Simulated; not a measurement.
# C2O2H6, PBE: a self-consistent calculation at fixed positions

Program: an electronic-structure code (development build), plane waves with its own PAW datasets. The system is an isolated atom, molecule or cluster in a periodic box.

## Input

Lengths are in Å, energies in eV and positions fractional. Keys for the starting density, mixing and convergence are left out.

```yaml
crystal:
  lattice:
    - [14.330865, 0.0, 0.0]
    - [0.0, 13.72125, 0.0]
    - [0.0, 0.0, 13.660358]
  atoms:
    - { symbol: C, position: [0.451987213, 0.539642962, 0.473599346] }
    - { symbol: O, position: [0.445514621, 0.507567005, 0.567555004] }
    - { symbol: O, position: [0.481132539, 0.46311477, 0.413404104] }
    - { symbol: C, position: [0.588194289, 0.450859324, 0.44225273] }
    - { symbol: H, position: [0.382457213, 0.55998603, 0.442506691] }
    - { symbol: H, position: [0.493044181, 0.600550764, 0.461681831] }
    - { symbol: H, position: [0.503747421, 0.52459453, 0.598770193] }
    - { symbol: H, position: [0.596117884, 0.436582338, 0.520338384] }
    - { symbol: H, position: [0.610878602, 0.518907959, 0.414953049] }
    - { symbol: H, position: [0.617542787, 0.399449236, 0.401229807] }
kpoints:
  mp_grid: { grid: [1, 1, 1], shift: [0.0, 0.0, 0.0] }
magnetization:
  spin_polarized: false
scf:
  occupations: { method: fermi_dirac }
  lower_state_search: "off"
hamiltonian:
  pseudopotentials: { kind: paw }
  xc: pbe
basis:
  ecutwfc: 420
```

## Result

- Free energy: -1730.4744 eV per cell, -173.0474 eV per atom (its zero depends on the PAW datasets)
- Energy extrapolated to zero smearing: -1730.4744 eV per cell
- Valence electrons: 26
- k-points at the start of the run: 1
- Spin: not polarised

Electrons near each atom are the smooth valence density's integral over a sphere (radii in Å: C 1.06, O 0.95, H 0.66). The spheres may overlap, only waves up to 11 Å⁻¹ are summed, and the values aren't ionic charges.

| Atom | Electrons |
|---|---|
| C 1 | 5.21 |
| O 2 | 6.03 |
| O 3 | 5.83 |
| C 4 | 4.59 |
| H 5 | 0.86 |
| H 6 | 0.97 |
| H 7 | 1.06 |
| H 8 | 0.88 |
| H 9 | 0.93 |
| H 10 | 1.01 |

Long-wave Fourier components of the smooth valence density, as its integral over the cell times exp(-iG·r), in electrons:

| h k l | d, Å | Re | Im |
|---|---|---|---|
| 1 0 0 | 14.331 | -23.5 | -0.84 |
| 0 1 0 | 13.721 | -24.4 | -1.17 |
| 0 0 1 | 13.660 | -23.1 | -3.64 |
| 1 1 0 | 9.911 | 23.6 | 1.90 |
| 1 -1 0 | 9.911 | 20.6 | 0.03 |
| 1 0 1 | 9.888 | 22.2 | 3.95 |
| 1 0 -1 | 9.888 | 19.5 | -2.36 |
| 0 1 1 | 9.681 | 20.6 | 4.12 |
| 0 1 -1 | 9.681 | 22.9 | -2.37 |
| 1 1 1 | 8.022 | -21.3 | -4.74 |
| 1 1 -1 | 8.022 | -20.8 | 1.58 |
| 1 -1 1 | 8.022 | -20.6 | -2.69 |
| 1 -1 -1 | 8.022 | -16.0 | 2.25 |
| 2 0 0 | 7.165 | 17.0 | 2.32 |

This state isn't known to be the ground state.
